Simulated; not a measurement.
# KNd2S4, BLYP: a self-consistent calculation at fixed positions

Program: an electronic-structure code (development build), plane waves with its own PAW datasets. The cell is a crystal's, with a point defect. It was generated, and needn't be a real material.

## Input

Lengths are in Å, energies in eV and positions fractional. Keys for the starting density, mixing and convergence are left out.

```yaml
crystal:
  lattice:
    - [6.304006, 3.615029, -0.020925]
    - [-2.107343, 3.625433, 0.04109]
    - [2.046958, 1.256821, 7.225184]
  atoms:
    - { symbol: K, position: [0.011064, 0.988325, 0.987609] }
    - { symbol: Nd, position: [0.024499, 0.413177, 0.501373] }
    - { symbol: Nd, position: [0.473423, 0.958855, 0.489966] }
    - { symbol: S, position: [0.244876, 0.530524, 0.696055] }
    - { symbol: S, position: [0.78658, 0.971698, 0.681154] }
    - { symbol: S, position: [0.236174, 0.039832, 0.266417] }
    - { symbol: S, position: [0.744122, 0.508403, 0.283176] }
kpoints:
  mp_grid: { grid: [3, 4, 3], shift: [0.0, 0.5, 0.5] }
magnetization:
  spin_polarized: false
scf:
  occupations: { method: fermi_dirac, width: 0.0371 }
  lower_state_search: "off"
hamiltonian:
  pseudopotentials: { kind: paw }
  xc: blyp
basis:
  ecutwfc: 420
```

## Result

- Free energy: -19880.2416 eV per cell, -2840.0345 eV per atom (its zero depends on the PAW datasets)
- Energy extrapolated to zero smearing: -19880.1449 eV per cell
- Valence electrons: 61
- k-points at the start of the run: 18
- Spin: not polarised

Electrons near each atom are the smooth valence density's integral over a sphere (radii in Å: K 1.40, Nd 1.40, S 1.32). The spheres may overlap, only waves up to 11 Å⁻¹ are summed, and the values aren't ionic charges.

| Atom | Electrons |
|---|---|
| K 1 | 7.85 |
| Nd 2 | 11.61 |
| Nd 3 | 11.46 |
| S 4 | 5.47 |
| S 5 | 5.29 |
| S 6 | 5.35 |
| S 7 | 5.24 |

Long-wave Fourier components of the smooth valence density, as its integral over the cell times exp(-iG·r), in electrons:

| h k l | d, Å | Re | Im |
|---|---|---|---|
| 0 0 1 | 7.231 | -21.5 | -0.74 |
| 1 0 0 | 6.902 | 9.38 | -4.30 |
| 1 0 1 | 6.021 | 6.86 | 4.45 |
| 1 0 -1 | 4.358 | 5.71 | -0.15 |
| 0 1 0 | 4.193 | 7.21 | -1.23 |
| 1 0 2 | 3.716 | 4.96 | -3.25 |
| 0 1 1 | 3.659 | 3.21 | 1.94 |
| 0 0 2 | 3.615 | 10.2 | -0.94 |
| 1 -1 0 | 3.602 | -6.00 | 4.91 |
| 0 1 -1 | 3.596 | 6.74 | 2.31 |
| 2 0 1 | 3.580 | -7.37 | -0.71 |
| 1 1 0 | 3.565 | -8.36 | -6.25 |
| 2 0 0 | 3.451 | 7.21 | -0.18 |
| 1 1 1 | 3.451 | 6.64 | 6.78 |

This state isn't known to be the ground state.
